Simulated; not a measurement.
# W4B4, a composed functional: a self-consistent calculation at fixed positions

Program: an electronic-structure code (development build), plane waves with its own PAW datasets. The cell is a known structure type with other elements put in, at an estimated volume. It was generated, and needn't be a real material.

## Input

Lengths are in Å, energies in eV and positions fractional. Keys for the starting density, mixing and convergence are left out.

```yaml
crystal:
  lattice:
    - [4.384446, 0.0, 0.0]
    - [0.0, 5.944369, 0.0]
    - [0.0, 0.0, 3.186917]
  atoms:
    - { symbol: W, position: [0.125, 0.18, 0.25] }
    - { symbol: W, position: [0.875, 0.82, 0.75] }
    - { symbol: W, position: [0.625, 0.32, 0.75] }
    - { symbol: W, position: [0.375, 0.68, 0.25] }
    - { symbol: B, position: [0.61, 0.04, 0.25] }
    - { symbol: B, position: [0.39, 0.96, 0.75] }
    - { symbol: B, position: [0.11, 0.46, 0.75] }
    - { symbol: B, position: [0.89, 0.54, 0.25] }
kpoints:
  mp_grid: { grid: [3, 2, 4], shift: [0, 0, 0] }
magnetization:
  spin_polarized: false
scf:
  occupations: { method: fermi_dirac }
hamiltonian:
  pseudopotentials: { kind: paw }
  xc: { exchange: pbe, correlation: pbe, exx: { coeff: 0.296 } }
basis:
  ecutwfc: 420
```

## Result

The hybrid ran on the mesh above. Its free energy and density were then corrected to a 4×3×6 mesh, by adding the change that a PBE run showed between the two meshes.

- Free energy: -42158.9881 eV per cell, -5269.8735 eV per atom (its zero depends on the PAW datasets)
- Valence electrons: 68
- k-points at the start of the run: 12
- Spin: not polarised

Electrons near each atom are the smooth valence density's integral over a sphere (radii in Å: W 1.40, B 1.15). The spheres may overlap, only waves up to 11 Å⁻¹ are summed, and the values aren't ionic charges.

| Atom | Electrons |
|---|---|
| W 1 | 12.85 |
| W 2 | 12.85 |
| W 3 | 12.85 |
| W 4 | 12.85 |
| B 5 | 3.36 |
| B 6 | 3.36 |
| B 7 | 3.36 |
| B 8 | 3.36 |

Long-wave Fourier components of the smooth valence density, as its integral over the cell times exp(-iG·r), in electrons:

| h k l | d, Å | Re | Im |
|---|---|---|---|
| 1 1 0 | 3.529 | 5.31 | 0.00 |
| 1 -1 0 | 3.529 | 5.31 | 0.00 |
| 0 2 0 | 2.972 | -13.7 | 0.00 |
| 1 0 1 | 2.578 | -14.3 | 0.00 |
| 1 0 -1 | 2.578 | 14.3 | 0.00 |
| 1 2 0 | 2.460 | -10.9 | 0.00 |
| 1 -2 0 | 2.460 | 10.9 | 0.00 |
| 1 1 1 | 2.365 | -12.8 | 0.00 |
| 1 1 -1 | 2.365 | 12.8 | 0.00 |
| 1 -1 1 | 2.365 | 12.8 | 0.00 |
| 1 -1 -1 | 2.365 | -12.8 | 0.00 |
| 2 0 0 | 2.192 | 0.51 | 0.00 |
| 0 2 1 | 2.174 | -15.3 | 0.00 |
| 0 2 -1 | 2.174 | 15.3 | 0.00 |

This state isn't known to be the ground state.
